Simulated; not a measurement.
# Mn2O12Mo2Ba4, PBE +U: a self-consistent calculation at fixed positions

Program: an electronic-structure code (development build), plane waves with its own PAW datasets. The cell matches entry 1533568 of the Crystallography Open Database, at 1.029 times its volume per atom.

## Input

Lengths are in Å, energies in eV and positions fractional. Keys for the starting density, mixing and convergence are left out.

```yaml
crystal:
  lattice:
    - [4.12334906, 8.24669811, 4.12334906]
    - [4.12334906, 0.0, 4.12334906]
    - [-4.12334906, 0.0, 4.12334906]
  atoms:
    - { symbol: Mn, position: [0.0, 0.0, 0.0], spin: 4.5 }
    - { symbol: Mn, position: [0.5, 0.0, 0.5], spin: -4.5 }
    - { symbol: O, position: [0.0, 0.2643, 0.7357] }
    - { symbol: O, position: [0.5, 0.2643, 0.2357] }
    - { symbol: O, position: [0.2643, 0.7357, 0.0] }
    - { symbol: O, position: [0.7643, 0.7357, 0.5] }
    - { symbol: O, position: [0.0, 0.7357, 0.2643] }
    - { symbol: O, position: [0.5, 0.7357, 0.7643] }
    - { symbol: O, position: [0.2357, 0.2643, 0.5] }
    - { symbol: O, position: [0.7357, 0.2643, 0.0] }
    - { symbol: O, position: [0.0, 0.2643, 0.2643] }
    - { symbol: O, position: [0.5, 0.2643, 0.7643] }
    - { symbol: O, position: [0.0, 0.7357, 0.7357] }
    - { symbol: O, position: [0.5, 0.7357, 0.2357] }
    - { symbol: Mo, position: [0.0, 0.5, 0.5], spin: 2.0 }
    - { symbol: Mo, position: [0.5, 0.5, 0.0], spin: -2.0 }
    - { symbol: Ba, position: [0.25, 0.25, 0.0] }
    - { symbol: Ba, position: [0.75, 0.25, 0.5] }
    - { symbol: Ba, position: [0.25, 0.75, 0.5] }
    - { symbol: Ba, position: [0.75, 0.75, 0.0] }
kpoints:
  mp_grid: { grid: [3, 4, 3], shift: [0.0, 0.5, 0.0] }
magnetization:
  spin_polarized: true
scf:
  occupations: { method: fermi_dirac }
hamiltonian:
  pseudopotentials: { kind: paw }
  xc: pbe
  hubbard:
    projectors: all-electron-ortho-atomic
    sites:
      - { species: Mn, l: d, u_eff: 3.31 }
      - { species: Mo, l: d, u_eff: 3.91 }
basis:
  ecutwfc: 420
```

## Result

- Free energy: -48323.8010 eV per cell, -2416.1901 eV per atom (its zero depends on the PAW datasets)
- Energy extrapolated to zero smearing: -48323.7995 eV per cell
- Valence electrons: 170
- k-points at the start of the run: 12
- Spin: collinear
- Total spin moment of the cell: about 0.0 μB

Electrons near each atom are the smooth valence density's integral over a sphere (radii in Å: Mn 1.40, O 0.95, Mo 1.40, Ba 1.40). The spheres may overlap, only waves up to 11 Å⁻¹ are summed, and the values aren't ionic charges. The spin moments are the program's own, from other spheres that don't overlap.

| Atom | Electrons | Spin moment, μB |
|---|---|---|
| Mn 1 | 14.15 | 4.19 |
| Mn 2 | 14.15 | -4.19 |
| O 3 | 5.70 | 0.02 |
| O 4 | 5.70 | -0.02 |
| O 5 | 5.70 | 0.01 |
| O 6 | 5.70 | -0.01 |
| O 7 | 5.70 | 0.02 |
| O 8 | 5.70 | -0.02 |
| O 9 | 5.70 | -0.01 |
| O 10 | 5.70 | 0.01 |
| O 11 | 5.70 | 0.02 |
| O 12 | 5.70 | -0.02 |
| O 13 | 5.70 | 0.02 |
| O 14 | 5.70 | -0.02 |
| Mo 15 | 13.52 | 0.03 |
| Mo 16 | 13.52 | -0.03 |
| Ba 17 | 7.38 | 0.00 |
| Ba 18 | 7.38 | 0.00 |
| Ba 19 | 7.38 | 0.00 |
| Ba 20 | 7.38 | 0.00 |

Long-wave Fourier components of the smooth valence density, as its integral over the cell times exp(-iG·r), in electrons:

| h k l | d, Å | Re | Im |
|---|---|---|---|
| 0 1 0 | 4.761 | -1.67 | 0.00 |
| 1 0 1 | 4.761 | -1.67 | 0.00 |
| 1 0 -1 | 4.761 | -1.67 | 0.00 |
| 2 1 0 | 4.761 | -1.67 | 0.00 |
| 1 1 1 | 4.123 | 42.8 | 0.00 |
| 1 1 -1 | 4.123 | 42.8 | 0.00 |
| 2 0 0 | 4.123 | 42.8 | 0.00 |
| 0 0 2 | 2.916 | 30.5 | 0.00 |
| 2 2 0 | 2.916 | 30.5 | 0.00 |
| 1 -1 1 | 2.916 | 30.5 | 0.00 |
| 1 -1 -1 | 2.916 | 30.5 | 0.00 |
| 3 1 1 | 2.916 | 30.5 | 0.00 |
| 3 1 -1 | 2.916 | 30.5 | 0.00 |
| 0 1 -2 | 2.486 | 7.68 | 0.00 |

This state isn't known to be the ground state.
